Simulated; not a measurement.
# ClBi2O4Lu, a composed functional: a self-consistent calculation at fixed positions

Program: an electronic-structure code (development build), plane waves with its own PAW datasets. The cell is a known structure type with other elements put in, at an estimated volume. It was generated, and needn't be a real material.

## Input

Lengths are in Å, energies in eV and positions fractional. Keys for the starting density, mixing and convergence are left out.

```yaml
crystal:
  lattice:
    - [3.847947, 0.0, 0.0]
    - [0.0, 3.847947, 0.0]
    - [0.0, 0.0, 8.904241]
  atoms:
    - { symbol: Cl, position: [0.0, 0.0, 0.5] }
    - { symbol: Bi, position: [0.5, 0.5, 0.7194] }
    - { symbol: Bi, position: [0.5, 0.5, 0.2806] }
    - { symbol: O, position: [0.5, 0.0, 0.847] }
    - { symbol: O, position: [0.0, 0.5, 0.847] }
    - { symbol: O, position: [0.5, 0.0, 0.153] }
    - { symbol: O, position: [0.0, 0.5, 0.153] }
    - { symbol: Lu, position: [0.0, 0.0, 0.0] }
kpoints:
  mp_grid: { grid: [3, 3, 1], shift: [0, 0, 0] }
magnetization:
  spin_polarized: false
scf:
  occupations: { method: fermi_dirac }
hamiltonian:
  pseudopotentials: { kind: paw }
  xc:
    exchange: pbe
    correlation: pbe
    exx: { coeff: 0.357, omega: 0.203 }
basis:
  ecutwfc: 420
```

## Result

The hybrid ran on the mesh above. Its free energy and density were then corrected to a 5×5×2 mesh, by adding the change that a PBE run showed between the two meshes.

- Free energy: -42891.0025 eV per cell, -5361.3753 eV per atom (its zero depends on the PAW datasets)
- Valence electrons: 86
- k-points at the start of the run: 3
- Spin: not polarised

Electrons near each atom are the smooth valence density's integral over a sphere (radii in Å: Cl 1.28, Bi 1.40, O 0.95, Lu 1.40). The spheres may overlap, only waves up to 11 Å⁻¹ are summed, and the values aren't ionic charges.

| Atom | Electrons |
|---|---|
| Cl 1 | 6.24 |
| Bi 2 | 12.69 |
| Bi 3 | 12.69 |
| O 4 | 5.75 |
| O 5 | 5.75 |
| O 6 | 5.75 |
| O 7 | 5.75 |
| Lu 8 | 22.86 |

Long-wave Fourier components of the smooth valence density, as its integral over the cell times exp(-iG·r), in electrons:

| h k l | d, Å | Re | Im |
|---|---|---|---|
| 0 0 1 | 8.904 | 25.3 | 0.00 |
| 0 0 2 | 4.452 | -1.51 | 0.00 |
| 0 1 0 | 3.848 | 4.76 | 0.00 |
| 1 0 0 | 3.848 | 4.76 | 0.00 |
| 0 1 1 | 3.532 | 18.0 | 0.00 |
| 0 1 -1 | 3.532 | 18.0 | 0.00 |
| 1 0 1 | 3.532 | 18.0 | 0.00 |
| 1 0 -1 | 3.532 | 18.0 | 0.00 |
| 0 0 3 | 2.968 | 4.57 | 0.00 |
| 0 1 2 | 2.911 | 34.3 | 0.00 |
| 0 1 -2 | 2.911 | 34.3 | 0.00 |
| 1 0 2 | 2.911 | 34.3 | 0.00 |
| 1 0 -2 | 2.911 | 34.3 | 0.00 |
| 1 1 0 | 2.721 | 16.3 | 0.00 |

This state isn't known to be the ground state.
